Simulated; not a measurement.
# Pt8La4, a composed functional: a self-consistent calculation at fixed positions

Program: an electronic-structure code (development build), plane waves with its own PAW datasets. The cell is strained, with displaced atoms. It was generated, and needn't be a real material.

## Input

Lengths are in Å, energies in eV and positions fractional. Keys for the starting density, mixing and convergence are left out.

```yaml
crystal:
  lattice:
    - [-3.87745, 0.089042, 3.984277]
    - [3.905932, -0.162459, 4.012759]
    - [-0.251502, 7.821393, -0.073417]
  atoms:
    - { symbol: Pt, position: [0.997664, 0.246554, 0.622445] }
    - { symbol: Pt, position: [0.499433, 0.743357, 0.116199] }
    - { symbol: Pt, position: [0.228477, 0.51289, 0.879458] }
    - { symbol: Pt, position: [0.746386, 0.998672, 0.383647] }
    - { symbol: Pt, position: [0.24434, 0.989171, 0.376319] }
    - { symbol: Pt, position: [0.741374, 0.50007, 0.872001] }
    - { symbol: Pt, position: [0.004769, 0.752961, 0.638669] }
    - { symbol: Pt, position: [0.500009, 0.256064, 0.134846] }
    - { symbol: La, position: [0.002013, 0.008442, 0.012985] }
    - { symbol: La, position: [0.508938, 0.489255, 0.501512] }
    - { symbol: La, position: [0.001618, 0.487409, 0.256879] }
    - { symbol: La, position: [0.489753, 0.99753, 0.752785] }
kpoints:
  mp_grid: { grid: [3, 3, 3], shift: [0.5, 0.5, 0.0] }
magnetization:
  spin_polarized: false
scf:
  occupations: { method: fermi_dirac }
  lower_state_search: "off"
hamiltonian:
  pseudopotentials: { kind: paw }
  xc: { exchange: r2scan, correlation: pbesol }
basis:
  ecutwfc: 500
```

## Result

- Free energy: -125515.2512 eV per cell, -10459.6043 eV per atom (its zero depends on the PAW datasets)
- Energy extrapolated to zero smearing: -125515.1526 eV per cell
- Valence electrons: 188
- k-points at the start of the run: 14
- Spin: not polarised

Electrons near each atom are the smooth valence density's integral over a sphere (radii in Å: Pt 1.40, La 1.40). The spheres may overlap, only waves up to 11 Å⁻¹ are summed, and the values aren't ionic charges.

| Atom | Electrons |
|---|---|
| Pt 1 | 17.13 |
| Pt 2 | 17.11 |
| Pt 3 | 17.09 |
| Pt 4 | 17.07 |
| Pt 5 | 17.09 |
| Pt 6 | 17.12 |
| Pt 7 | 17.08 |
| Pt 8 | 17.06 |
| La 9 | 8.27 |
| La 10 | 8.27 |
| La 11 | 8.27 |
| La 12 | 8.25 |

Long-wave Fourier components of the smooth valence density, as its integral over the cell times exp(-iG·r), in electrons:

| h k l | d, Å | Re | Im |
|---|---|---|---|
| 0 0 1 | 7.808 | -0.13 | 0.71 |
| 0 1 0 | 5.590 | -0.56 | 0.99 |
| 1 0 0 | 5.555 | 1.45 | -0.41 |
| 0 1 -1 | 4.678 | -25.9 | 28.4 |
| 1 0 1 | 4.599 | -26.6 | 26.7 |
| 1 0 -1 | 4.457 | -25.4 | -29.0 |
| 0 1 1 | 4.424 | -31.3 | -23.2 |
| 1 1 0 | 3.998 | 3.28 | -1.16 |
| 0 0 2 | 3.904 | -0.17 | -0.08 |
| 1 -1 0 | 3.886 | -1.82 | -0.53 |
| 1 1 -1 | 3.585 | -0.79 | 0.43 |
| 1 -1 1 | 3.571 | 0.57 | -1.32 |
| 1 1 1 | 3.533 | -0.29 | -1.44 |
| 1 -1 -1 | 3.393 | -0.91 | 2.68 |

This state isn't known to be the ground state.
